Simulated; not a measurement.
# EuCoAl4Ga2, PBE: a self-consistent calculation at fixed positions

Program: an electronic-structure code (development build), plane waves with its own PAW datasets. The cell is a known structure type with other elements put in, then strained and with its atoms displaced. It was generated, and needn't be a real material.

## Input

Lengths are in Å, energies in eV and positions fractional. Keys for the starting density, mixing and convergence are left out.

```yaml
crystal:
  lattice:
    - [4.249261, 0.065928, 0.025112]
    - [0.065928, 4.331363, -0.03381]
    - [0.049512, -0.066661, 8.291507]
  atoms:
    - { symbol: Eu, position: [0.996026, 0.992459, 0.493283] }
    - { symbol: Co, position: [0.004321, 0.978889, 0.99664] }
    - { symbol: Al, position: [0.975934, 0.512799, 0.158787] }
    - { symbol: Al, position: [0.534221, 0.014549, 0.182558] }
    - { symbol: Al, position: [0.990997, 0.485265, 0.828104] }
    - { symbol: Al, position: [0.475902, 0.016897, 0.828826] }
    - { symbol: Ga, position: [0.48062, 0.512245, 0.365445] }
    - { symbol: Ga, position: [0.505836, 0.463448, 0.631929] }
kpoints:
  mp_grid: { grid: [4, 4, 2], shift: [0.0, 0.5, 0.5] }
magnetization:
  spin_polarized: false
scf:
  occupations: { method: fermi_dirac }
  lower_state_search: "off"
hamiltonian:
  pseudopotentials: { kind: paw }
  xc: pbe
basis:
  ecutwfc: 420
```

## Result

- Free energy: -23604.9573 eV per cell, -2950.6197 eV per atom (its zero depends on the PAW datasets)
- Energy extrapolated to zero smearing: -23604.5067 eV per cell
- Valence electrons: 72
- k-points at the start of the run: 16
- Spin: not polarised

Electrons near each atom are the smooth valence density's integral over a sphere (radii in Å: Eu 1.40, Co 1.39, Al 1.40, Ga 1.40). The spheres may overlap, only waves up to 11 Å⁻¹ are summed, and the values aren't ionic charges.

| Atom | Electrons |
|---|---|
| Eu 1 | 14.75 |
| Co 2 | 16.80 |
| Al 3 | 2.07 |
| Al 4 | 2.08 |
| Al 5 | 2.09 |
| Al 6 | 2.06 |
| Ga 7 | 12.36 |
| Ga 8 | 12.35 |

Long-wave Fourier components of the smooth valence density, as its integral over the cell times exp(-iG·r), in electrons:

| h k l | d, Å | Re | Im |
|---|---|---|---|
| 0 0 1 | 8.290 | -11.0 | -0.42 |
| 0 1 0 | 4.329 | 5.83 | 0.64 |
| 1 0 0 | 4.247 | 5.70 | -0.64 |
| 0 0 2 | 4.145 | 21.7 | 1.63 |
| 0 1 -1 | 3.863 | 13.3 | 2.30 |
| 0 1 1 | 3.812 | 18.3 | 2.31 |
| 1 0 1 | 3.799 | 15.6 | -0.02 |
| 1 0 -1 | 3.762 | 17.0 | 0.08 |
| 1 1 0 | 3.080 | 38.6 | 4.30 |
| 0 1 -2 | 3.018 | 26.6 | 1.07 |
| 1 -1 0 | 2.986 | 37.7 | -2.99 |
| 1 0 2 | 2.985 | 25.7 | 1.27 |
| 0 1 2 | 2.970 | 20.8 | 3.53 |
| 1 0 -2 | 2.949 | 22.2 | -1.42 |

This state isn't known to be the ground state.
